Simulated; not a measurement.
# GdNi5, PBE: a self-consistent calculation at fixed positions

Program: an electronic-structure code (development build), plane waves with its own PAW datasets. The cell matches entry 1522365 of the Crystallography Open Database, at 1.039 times its volume per atom.

## Input

Lengths are in Å, energies in eV and positions fractional. Keys for the starting density, mixing and convergence are left out.

```yaml
crystal:
  lattice:
    - [4.96345018, 0.0, 0.0]
    - [-2.48172509, 4.29846941, 0.0]
    - [0.0, 0.0, 4.02140759]
  atoms:
    - { symbol: Gd, position: [0.0, 0.0, 0.0], spin: 7.0 }
    - { symbol: Ni, position: [0.5, 0.0, 0.5], spin: -2.0 }
    - { symbol: Ni, position: [0.5, 0.5, 0.5], spin: 2.0 }
    - { symbol: Ni, position: [0.0, 0.5, 0.5], spin: -2.0 }
    - { symbol: Ni, position: [0.3333, 0.6667, 0.0], spin: 2.0 }
    - { symbol: Ni, position: [0.6666, 0.3333, 0.0], spin: -2.0 }
kpoints:
  mp_grid: { grid: [4, 4, 5], shift: [0.0, 0.0, 0.5] }
magnetization:
  spin_polarized: true
scf:
  occupations: { method: cold, width: 0.0411 }
  lower_state_search: "off"
hamiltonian:
  pseudopotentials: { kind: paw }
  xc: pbe
basis:
  ecutwfc: 420
```

## Result

- Free energy: -38532.6856 eV per cell, -6422.1143 eV per atom (its zero depends on the PAW datasets)
- Energy extrapolated to zero smearing: -38532.6865 eV per cell
- Valence electrons: 108
- k-points at the start of the run: 30
- Spin: collinear
- Total spin moment of the cell: about 5.2 μB

Electrons near each atom are the smooth valence density's integral over a sphere (radii in Å: Gd 1.40, Ni 1.38). The spheres may overlap, only waves up to 11 Å⁻¹ are summed, and the values aren't ionic charges. The spin moments are the program's own, from other spheres that don't overlap.

| Atom | Electrons | Spin moment, μB |
|---|---|---|
| Gd 1 | 15.71 | 6.98 |
| Ni 2 | 17.88 | -0.47 |
| Ni 3 | 17.88 | -0.47 |
| Ni 4 | 17.88 | -0.47 |
| Ni 5 | 17.82 | -0.35 |
| Ni 6 | 17.82 | -0.35 |

Long-wave Fourier components of the smooth valence density, as its integral over the cell times exp(-iG·r), in electrons:

| h k l | d, Å | Re | Im |
|---|---|---|---|
| 1 0 0 | 4.298 | -17.8 | 0.00 |
| 1 -1 0 | 4.298 | -17.8 | 0.00 |
| 0 1 0 | 4.298 | -17.8 | 0.00 |
| 0 0 1 | 4.021 | -2.36 | 0.00 |
| 1 0 1 | 2.937 | 10.2 | 0.00 |
| 1 0 -1 | 2.937 | 10.2 | 0.00 |
| 1 -1 1 | 2.937 | 10.2 | 0.00 |
| 1 -1 -1 | 2.937 | 10.2 | 0.00 |
| 0 1 1 | 2.937 | 10.2 | 0.00 |
| 0 1 -1 | 2.937 | 10.2 | 0.00 |
| 2 -1 0 | 2.482 | 20.8 | 0.02 |
| 1 1 0 | 2.482 | 20.8 | 0.01 |
| 1 -2 0 | 2.482 | 20.8 | 0.01 |
| 2 0 0 | 2.149 | 29.3 | -0.01 |

This state isn't known to be the ground state.
